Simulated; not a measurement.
# La4Hg4, a composed functional: a self-consistent calculation at fixed positions

Program: an electronic-structure code (development build), plane waves with its own PAW datasets. The cell is disordered. It was generated, and needn't be a real material.

## Input

Lengths are in Å, energies in eV and positions fractional. Keys for the starting density, mixing and convergence are left out.

```yaml
crystal:
  lattice:
    - [5.791471, 0.200582, 1.197998]
    - [-0.175424, 6.537891, -1.322283]
    - [-0.151636, -0.188923, 6.714917]
  atoms:
    - { symbol: La, position: [0.220729, 0.831707, 0.352121] }
    - { symbol: La, position: [0.5222, 0.185088, 0.680407] }
    - { symbol: La, position: [0.964041, 0.352207, 0.97045] }
    - { symbol: La, position: [0.640703, 0.71945, 0.813014] }
    - { symbol: Hg, position: [0.420886, 0.219518, 0.179912] }
    - { symbol: Hg, position: [0.135191, 0.901306, 0.928621] }
    - { symbol: Hg, position: [0.188973, 0.45189, 0.542116] }
    - { symbol: Hg, position: [0.744561, 0.890998, 0.25898] }
kpoints:
  mp_grid: { grid: [3, 3, 3], shift: [0.5, 0.5, 0.5] }
magnetization:
  spin_polarized: false
scf:
  occupations: { method: fermi_dirac, width: 0.1138 }
  lower_state_search: "off"
hamiltonian:
  pseudopotentials: { kind: paw }
  xc: { exchange: r2scan, correlation: pbe }
basis:
  ecutwfc: 500
```

## Result

- Free energy: -80361.6247 eV per cell, -10045.2031 eV per atom (its zero depends on the PAW datasets)
- Energy extrapolated to zero smearing: -80361.4479 eV per cell
- Valence electrons: 124
- k-points at the start of the run: 14
- Spin: not polarised

Electrons near each atom are the smooth valence density's integral over a sphere (radii in Å: La 1.40, Hg 1.40). The spheres may overlap, only waves up to 11 Å⁻¹ are summed, and the values aren't ionic charges.

| Atom | Electrons |
|---|---|
| La 1 | 8.22 |
| La 2 | 8.28 |
| La 3 | 8.17 |
| La 4 | 8.20 |
| Hg 5 | 18.66 |
| Hg 6 | 18.72 |
| Hg 7 | 18.69 |
| Hg 8 | 18.72 |

Long-wave Fourier components of the smooth valence density, as its integral over the cell times exp(-iG·r), in electrons:

| h k l | d, Å | Re | Im |
|---|---|---|---|
| 0 1 0 | 6.501 | 15.7 | -0.05 |
| 0 0 1 | 6.444 | 8.39 | -11.3 |
| 1 0 0 | 5.821 | -1.68 | -19.0 |
| 0 1 -1 | 5.192 | 21.7 | 18.6 |
| 1 0 1 | 4.758 | 11.8 | 16.5 |
| 1 1 0 | 4.354 | -17.4 | 26.1 |
| 1 -1 0 | 4.320 | 7.21 | -4.90 |
| 1 -1 1 | 4.166 | 5.53 | -34.6 |
| 0 1 1 | 4.139 | 17.4 | -12.7 |
| 1 0 -1 | 3.984 | -3.69 | -4.47 |
| 1 1 -1 | 3.637 | -5.60 | -29.6 |
| 1 1 1 | 3.579 | 30.2 | -3.92 |
| 0 2 0 | 3.251 | -5.01 | 31.5 |
| 0 0 2 | 3.222 | -4.96 | 0.64 |

This state isn't known to be the ground state.
